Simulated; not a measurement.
# GdBi2O4I, a composed functional: a self-consistent calculation at fixed positions

Program: an electronic-structure code (development build), plane waves with its own PAW datasets. The cell is strained, with displaced atoms. It was generated, and needn't be a real material.

## Input

Lengths are in Å, energies in eV and positions fractional. Keys for the starting density, mixing and convergence are left out.

```yaml
crystal:
  lattice:
    - [3.922664, -0.098637, -0.070763]
    - [-0.098637, 4.039016, -0.032029]
    - [-0.17265, -0.078146, 9.904844]
  atoms:
    - { symbol: Gd, position: [0.015721, 0.982811, 0.984241] }
    - { symbol: Bi, position: [0.4711, 0.530238, 0.753223] }
    - { symbol: Bi, position: [0.453534, 0.479631, 0.269711] }
    - { symbol: O, position: [0.458081, 0.026938, 0.843468] }
    - { symbol: O, position: [0.031742, 0.506977, 0.878354] }
    - { symbol: O, position: [0.485139, 0.967083, 0.166575] }
    - { symbol: O, position: [0.990861, 0.520822, 0.148994] }
    - { symbol: I, position: [0.966554, 0.031859, 0.48646] }
kpoints:
  mp_grid: { grid: [5, 5, 2], shift: [0.5, 0.0, 0.5] }
magnetization:
  spin_polarized: false
scf:
  occupations: { method: fermi_dirac }
  lower_state_search: "off"
hamiltonian:
  pseudopotentials: { kind: paw }
  xc: { exchange: b88, correlation: lyp }
basis:
  ecutwfc: 420
```

## Result

- Free energy: -44008.8996 eV per cell, -5501.1125 eV per atom (its zero depends on the PAW datasets)
- Energy extrapolated to zero smearing: -44008.7246 eV per cell
- Valence electrons: 89
- k-points at the start of the run: 25
- Spin: not polarised

Electrons near each atom are the smooth valence density's integral over a sphere (radii in Å: Gd 1.40, Bi 1.40, O 0.95, I 1.40). The spheres may overlap, only waves up to 11 Å⁻¹ are summed, and the values aren't ionic charges.

| Atom | Electrons |
|---|---|
| Gd 1 | 15.85 |
| Bi 2 | 12.73 |
| Bi 3 | 12.71 |
| O 4 | 5.72 |
| O 5 | 5.72 |
| O 6 | 5.62 |
| O 7 | 5.62 |
| I 8 | 15.14 |

Long-wave Fourier components of the smooth valence density, as its integral over the cell times exp(-iG·r), in electrons:

| h k l | d, Å | Re | Im |
|---|---|---|---|
| 0 0 1 | 9.899 | 13.2 | -0.58 |
| 0 0 2 | 4.949 | -0.98 | 8.79 |
| 0 1 0 | 4.035 | 5.25 | 0.58 |
| 1 0 0 | 3.917 | 5.72 | -5.80 |
| 0 1 -1 | 3.759 | 1.54 | 3.83 |
| 0 1 1 | 3.714 | -1.10 | 5.13 |
| 1 0 -1 | 3.688 | 1.99 | -4.46 |
| 1 0 1 | 3.598 | 3.90 | -5.23 |
| 0 0 3 | 3.300 | -14.4 | 2.91 |
| 0 1 -2 | 3.154 | 31.7 | -3.37 |
| 1 0 -2 | 3.127 | 36.8 | 3.79 |
| 0 1 2 | 3.101 | 35.7 | -0.21 |
| 1 0 2 | 3.019 | 40.4 | 6.74 |
| 1 -1 0 | 2.884 | 16.1 | 4.21 |

This state isn't known to be the ground state.
